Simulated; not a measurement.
# Ni2Si2Nd, a composed functional: a self-consistent calculation at fixed positions

Program: an electronic-structure code (development build), plane waves with its own PAW datasets. The cell is disordered. It was generated, and needn't be a real material.

## Input

Lengths are in Å, energies in eV and positions fractional. Keys for the starting density, mixing and convergence are left out.

```yaml
crystal:
  lattice:
    - [4.033811, 0.106995, 0.127522]
    - [0.110743, 4.866635, 0.192824]
    - [-0.657672, 0.276944, 4.159566]
  atoms:
    - { symbol: Ni, position: [0.295107, 0.546372, 0.267276] }
    - { symbol: Ni, position: [0.824648, 0.583281, 0.574204] }
    - { symbol: Si, position: [0.747813, 0.86227, 0.092258] }
    - { symbol: Si, position: [0.782593, 0.389226, 0.088675] }
    - { symbol: Nd, position: [0.189038, 0.059919, 0.667707] }
kpoints:
  mp_grid: { grid: [5, 4, 4], shift: [0.5, 0.5, 0.0] }
magnetization:
  spin_polarized: false
scf:
  occupations: { method: gaussian, width: 0.0853 }
  lower_state_search: "off"
hamiltonian:
  pseudopotentials: { kind: paw }
  xc:
    exchange: { pbe: { weight: 1.0, kappa: 0.563, mu: 0.2688 } }
    correlation: lda
basis:
  ecutwfc: 420
```

## Result

- Free energy: -20516.3329 eV per cell, -4103.2666 eV per atom (its zero depends on the PAW datasets)
- Energy extrapolated to zero smearing: -20516.2918 eV per cell
- Valence electrons: 58
- k-points at the start of the run: 40
- Spin: not polarised

Electrons near each atom are the smooth valence density's integral over a sphere (radii in Å: Ni 1.38, Si 1.40, Nd 1.40). The spheres may overlap, only waves up to 11 Å⁻¹ are summed, and the values aren't ionic charges.

| Atom | Electrons |
|---|---|
| Ni 1 | 17.92 |
| Ni 2 | 18.05 |
| Si 3 | 3.73 |
| Si 4 | 3.83 |
| Nd 5 | 11.67 |

Long-wave Fourier components of the smooth valence density, as its integral over the cell times exp(-iG·r), in electrons:

| h k l | d, Å | Re | Im |
|---|---|---|---|
| 0 1 0 | 4.837 | -20.2 | 9.22 |
| 0 0 1 | 4.164 | -16.4 | -2.74 |
| 1 0 0 | 3.998 | 6.36 | -5.26 |
| 0 1 1 | 3.339 | 12.4 | 8.84 |
| 1 1 0 | 3.183 | -4.47 | -3.26 |
| 1 0 -1 | 3.090 | 5.78 | -13.2 |
| 0 1 -1 | 2.999 | 5.91 | -18.3 |
| 1 -1 0 | 2.990 | 5.13 | -4.60 |
| 1 0 1 | 2.715 | -18.0 | 3.01 |
| 1 -1 -1 | 2.641 | -24.4 | 8.38 |
| 1 1 -1 | 2.568 | -9.58 | 18.8 |
| 1 1 1 | 2.491 | 25.9 | -3.92 |
| 0 2 0 | 2.418 | 19.7 | -19.3 |
| 1 -1 1 | 2.260 | 17.3 | 13.5 |

This state isn't known to be the ground state.
